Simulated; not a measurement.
# FeSnCu2S4, r2SCAN +U: a self-consistent calculation at fixed positions

Program: an electronic-structure code (development build), plane waves with its own PAW datasets. The cell matches entry 1011151 of the Crystallography Open Database, at 1.036 times its volume per atom.

## Input

Lengths are in Å, energies in eV and positions fractional. Keys for the starting density, mixing and convergence are left out.

```yaml
crystal:
  lattice:
    - [-2.76198232, 2.76198232, 5.42532241]
    - [2.76198232, -2.76198232, 5.42532241]
    - [2.76198232, 2.76198232, -5.42532241]
  atoms:
    - { symbol: Fe, position: [0.0, 0.0, 0.0], spin: 4.0 }
    - { symbol: Sn, position: [0.5, 0.5, 0.0] }
    - { symbol: Cu, position: [0.25, 0.75, 0.5], spin: -1.0 }
    - { symbol: Cu, position: [0.75, 0.25, 0.5], spin: 1.0 }
    - { symbol: S, position: [0.377, 0.377, 0.49] }
    - { symbol: S, position: [0.623, 0.113, 0.0] }
    - { symbol: S, position: [0.887, 0.887, 0.51] }
    - { symbol: S, position: [0.113, 0.623, 0.0] }
kpoints:
  mp_grid: { grid: [4, 4, 5], shift: [0.5, 0.5, 0.5] }
magnetization:
  spin_polarized: true
scf:
  occupations: { method: gaussian, width: 0.1323 }
hamiltonian:
  pseudopotentials: { kind: paw }
  xc: r2scan
  hubbard:
    projectors: all-electron-ortho-atomic
    sites:
      - { species: Cu, l: d, u_eff: 3.09 }
      - { species: Fe, l: d, u_eff: 4.59 }
basis:
  ecutwfc: 500
```

## Result

- Free energy: -27412.3716 eV per cell, -3426.5464 eV per atom (its zero depends on the PAW datasets)
- Energy extrapolated to zero smearing: -27412.3716 eV per cell
- Valence electrons: 92
- k-points at the start of the run: 40
- Spin: collinear
- Total spin moment of the cell: about 4.0 μB

Electrons near each atom are the smooth valence density's integral over a sphere (radii in Å: Fe 1.40, Sn 1.40, Cu 1.40, S 1.32). The spheres may overlap, only waves up to 11 Å⁻¹ are summed, and the values aren't ionic charges. The spin moments are the program's own, from other spheres that don't overlap.

| Atom | Electrons | Spin moment, μB |
|---|---|---|
| Fe 1 | 15.18 | 3.54 |
| Sn 2 | 12.26 | 0.00 |
| Cu 3 | 18.68 | 0.02 |
| Cu 4 | 18.68 | 0.02 |
| S 5 | 5.45 | 0.02 |
| S 6 | 5.45 | 0.02 |
| S 7 | 5.45 | 0.02 |
| S 8 | 5.45 | 0.02 |

Long-wave Fourier components of the smooth valence density, as its integral over the cell times exp(-iG·r), in electrons:

| h k l | d, Å | Re | Im |
|---|---|---|---|
| 1 1 -1 | 5.425 | -10.9 | 0.00 |
| 0 1 0 | 4.923 | 3.18 | 0.00 |
| 0 1 -1 | 4.923 | 3.17 | 0.00 |
| 1 0 0 | 4.923 | 3.17 | 0.00 |
| 1 0 -1 | 4.923 | 3.18 | 0.00 |
| 0 0 1 | 3.906 | -9.83 | 0.00 |
| 1 -1 0 | 3.906 | -9.83 | 0.00 |
| 0 2 -1 | 3.170 | 50.0 | -11.5 |
| 1 1 0 | 3.170 | 50.0 | 11.5 |
| 1 1 -2 | 3.170 | 50.0 | 11.5 |
| 2 0 -1 | 3.170 | 50.0 | -11.5 |
| 1 2 -2 | 3.026 | 2.94 | 0.00 |
| 1 2 -1 | 3.026 | 2.98 | 0.00 |
| 2 1 -2 | 3.026 | 2.98 | 0.00 |

This state isn't known to be the ground state.
